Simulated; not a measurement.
# Tl3Tm3Mg3, r2SCAN: a self-consistent calculation at fixed positions

Program: an electronic-structure code (development build), plane waves with its own PAW datasets. The cell is a known structure type with other elements put in, at an estimated volume. It was generated, and needn't be a real material.

## Input

Lengths are in Å, energies in eV and positions fractional. Keys for the starting density, mixing and convergence are left out.

```yaml
crystal:
  lattice:
    - [3.769355, 6.528713, 0.0]
    - [-3.769355, 6.528713, 0.0]
    - [0.0, 0.0, 4.619154]
  atoms:
    - { symbol: Tl, position: [0.3333, 0.3334, 0.5] }
    - { symbol: Tl, position: [0.6667, 0.6666, 0.5] }
    - { symbol: Tm, position: [0.5712, 0.4288, 0.0] }
    - { symbol: Tm, position: [0.4288, 0.0, 0.0] }
    - { symbol: Tm, position: [0.0, 0.5712, 0.0] }
    - { symbol: Tl, position: [0.0, 0.0, 0.0] }
    - { symbol: Mg, position: [0.2442, 0.7558, 0.5] }
    - { symbol: Mg, position: [0.7558, 0.0, 0.5] }
    - { symbol: Mg, position: [0.0, 0.2442, 0.5] }
kpoints:
  mp_grid: { grid: [3, 3, 4], shift: [0.0, 0.0, 0.5] }
magnetization:
  spin_polarized: false
scf:
  occupations: { method: fermi_dirac }
  lower_state_search: standard
hamiltonian:
  pseudopotentials: { kind: paw }
  xc: r2scan
basis:
  ecutwfc: 500
```

## Result

- Free energy: -78924.5768 eV per cell, -8769.3974 eV per atom (its zero depends on the PAW datasets)
- Energy extrapolated to zero smearing: -78924.0740 eV per cell
- Valence electrons: 138
- k-points at the start of the run: 18 (the crystal's symmetry wasn't imposed)
- Spin: not polarised

Electrons near each atom are the smooth valence density's integral over a sphere (radii in Å: Tl 1.40, Tm 1.40, Mg 1.40). The spheres may overlap, only waves up to 11 Å⁻¹ are summed, and the values aren't ionic charges.

| Atom | Electrons |
|---|---|
| Tl 1 | 11.56 |
| Tl 2 | 11.56 |
| Tm 3 | 20.81 |
| Tm 4 | 20.81 |
| Tm 5 | 20.81 |
| Tl 6 | 11.49 |
| Mg 7 | 8.95 |
| Mg 8 | 8.95 |
| Mg 9 | 8.95 |

Long-wave Fourier components of the smooth valence density, as its integral over the cell times exp(-iG·r), in electrons:

| h k l | d, Å | Re | Im |
|---|---|---|---|
| 0 1 0 | 6.529 | -7.01 | 0.00 |
| 1 0 0 | 6.529 | -7.00 | 0.00 |
| 1 1 0 | 6.529 | -7.00 | 0.00 |
| 0 0 1 | 4.619 | 22.3 | 0.00 |
| 0 1 1 | 3.771 | -5.33 | 0.00 |
| 0 1 -1 | 3.771 | -5.33 | 0.00 |
| 1 0 1 | 3.771 | -5.34 | 0.00 |
| 1 0 -1 | 3.771 | -5.34 | 0.00 |
| 1 1 1 | 3.771 | -5.34 | 0.00 |
| 1 1 -1 | 3.771 | -5.34 | 0.00 |
| 1 -1 0 | 3.769 | -2.11 | -14.0 |
| 1 2 0 | 3.769 | -2.11 | -14.0 |
| 2 1 0 | 3.769 | -2.11 | 14.0 |
| 0 2 0 | 3.264 | 29.8 | 0.00 |

This state isn't known to be the ground state.
